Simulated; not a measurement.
# Ti2O4, a composed functional: a self-consistent calculation at fixed positions

Program: an electronic-structure code (development build), plane waves with its own PAW datasets. The cell is strained, with displaced atoms. It was generated, and needn't be a real material.

## Input

Lengths are in Å, energies in eV and positions fractional. Keys for the starting density, mixing and convergence are left out.

```yaml
crystal:
  lattice:
    - [-1.82129178, 1.90994035, 4.68919075]
    - [1.82151516, -1.82417865, 4.65519129]
    - [1.82016346, 1.82305033, -4.6551025]
  atoms:
    - { symbol: Ti, position: [0.99361132, 0.9912715, 0.9883234] }
    - { symbol: Ti, position: [0.74374144, 0.25286395, 0.5070562] }
    - { symbol: O, position: [0.18207559, 0.19088865, 0.01533271] }
    - { symbol: O, position: [0.91930704, 0.42468672, 0.48977001] }
    - { symbol: O, position: [0.57717216, 0.06103869, 0.49667945] }
    - { symbol: O, position: [0.81364648, 0.82171525, 0.99155401] }
kpoints:
  mp_grid: { grid: [3, 3, 4], shift: [0, 0, 0] }
magnetization:
  spin_polarized: false
scf:
  occupations: { method: methfessel_paxton, width: 0.0256 }
hamiltonian:
  pseudopotentials: { kind: paw }
  xc:
    exchange: hjs_pbesol
    correlation: pbesol
    exx: { coeff: 0.338, omega: 0.266 }
basis:
  ecutwfc: 420
```

## Result

The hybrid ran on the mesh above. Its free energy and density were then corrected to a 5×5×7 mesh, by adding the change that a PBEsol run showed between the two meshes.

- Free energy: -7224.0640 eV per cell, -1204.0107 eV per atom (its zero depends on the PAW datasets)
- Valence electrons: 48
- k-points at the start of the run: 19
- Spin: not polarised

Electrons near each atom are the smooth valence density's integral over a sphere (radii in Å: Ti 1.40, O 0.95). The spheres may overlap, only waves up to 11 Å⁻¹ are summed, and the values aren't ionic charges.

| Atom | Electrons |
|---|---|
| Ti 1 | 13.43 |
| Ti 2 | 13.46 |
| O 3 | 6.00 |
| O 4 | 6.01 |
| O 5 | 6.05 |
| O 6 | 6.04 |

Long-wave Fourier components of the smooth valence density, as its integral over the cell times exp(-iG·r), in electrons:

| h k l | d, Å | Re | Im |
|---|---|---|---|
| 1 1 -1 | 4.672 | -0.02 | -0.28 |
| 1 0 0 | 3.488 | 11.5 | 13.0 |
| 0 1 -1 | 3.445 | 12.2 | 11.5 |
| 0 1 0 | 3.393 | 11.7 | -11.5 |
| 1 0 -1 | 3.393 | 12.8 | -12.3 |
| 1 -1 0 | 2.607 | 0.02 | 0.27 |
| 0 0 1 | 2.606 | -0.03 | 0.23 |
| 2 1 -1 | 2.413 | -1.19 | 2.09 |
| 1 2 -2 | 2.370 | -1.29 | 1.78 |
| 1 2 -1 | 2.367 | -1.47 | -0.89 |
| 2 1 -2 | 2.367 | -2.72 | -2.07 |
| 2 2 -2 | 2.336 | 7.76 | 0.94 |
| 2 0 -1 | 2.289 | 2.53 | 0.60 |
| 1 1 0 | 2.288 | 1.82 | 0.54 |

This state isn't known to be the ground state.
